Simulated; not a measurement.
# O2Nd2F2, r2SCAN: a self-consistent calculation at fixed positions

Program: an electronic-structure code (development build), plane waves with its own PAW datasets. The cell is a slab in vacuum. It was generated, and needn't be a real material.

## Input

Lengths are in Å, energies in eV and positions fractional. Keys for the starting density, mixing and convergence are left out.

```yaml
crystal:
  lattice:
    - [3.95326, 0.0, 0.0]
    - [1.964514, 3.430933, 0.0]
    - [0.0, 0.0, 21.73822757]
  atoms:
    - { symbol: O, position: [0.832067, 0.814992, 0.60898376] }
    - { symbol: O, position: [0.796253, 0.872086, 0.39101624] }
    - { symbol: Nd, position: [0.162656, 0.143083, 0.41503329], spin: 3.0 }
    - { symbol: Nd, position: [0.510983, 0.483342, 0.58174934], spin: 3.0 }
    - { symbol: F, position: [0.211596, 0.168621, 0.53383952] }
    - { symbol: F, position: [0.483587, 0.517031, 0.46819099] }
kpoints:
  mp_grid: { grid: [5, 5, 1], shift: [0.5, 0.5, 0.0] }
magnetization:
  spin_polarized: true
scf:
  occupations: { method: fermi_dirac }
hamiltonian:
  pseudopotentials: { kind: paw }
  xc: r2scan
efield:
  axis: 3
  dipole_correction: true
basis:
  ecutwfc: 500
```

## Result

- Free energy: -17458.8178 eV per cell, -2909.8030 eV per atom (its zero depends on the PAW datasets)
- Energy extrapolated to zero smearing: -17458.8165 eV per cell
- Valence electrons: 54
- k-points at the start of the run: 13
- Spin: collinear
- Total spin moment of the cell: about 6.0 μB

Electrons near each atom are the smooth valence density's integral over a sphere (radii in Å: O 0.95, Nd 1.40, F 0.96). The spheres may overlap, only waves up to 11 Å⁻¹ are summed, and the values aren't ionic charges. The spin moments are the program's own, from other spheres that don't overlap.

| Atom | Electrons | Spin moment, μB |
|---|---|---|
| O 1 | 5.67 | -0.04 |
| O 2 | 5.69 | -0.04 |
| Nd 3 | 11.46 | 2.89 |
| Nd 4 | 11.45 | 2.90 |
| F 5 | 6.76 | -0.01 |
| F 6 | 6.75 | -0.01 |

Long-wave Fourier components of the smooth valence density, as its integral over the cell times exp(-iG·r), in electrons:

| h k l | d, Å | Re | Im |
|---|---|---|---|
| 0 0 1 | 21.738 | -46.7 | -0.13 |
| 0 0 2 | 10.869 | 28.0 | 0.07 |
| 0 0 3 | 7.246 | -5.60 | 0.23 |
| 0 0 4 | 5.435 | -12.1 | -0.67 |
| 0 0 5 | 4.348 | 20.1 | 1.04 |
| 0 0 6 | 3.623 | -18.0 | -1.15 |
| 0 1 0 | 3.431 | -0.28 | -2.94 |
| 1 0 0 | 3.431 | -4.11 | -3.00 |
| 1 1 0 | 3.420 | 0.99 | -2.42 |
| 0 1 1 | 3.389 | -0.86 | -1.42 |
| 0 1 -1 | 3.389 | 3.18 | 8.93 |
| 1 0 1 | 3.389 | 2.36 | 0.59 |
| 1 0 -1 | 3.389 | 6.59 | 7.61 |
| 1 1 1 | 3.379 | -4.20 | 5.78 |

This state isn't known to be the ground state. An open f shell has many self-consistent states, and a run often ends in a higher one.
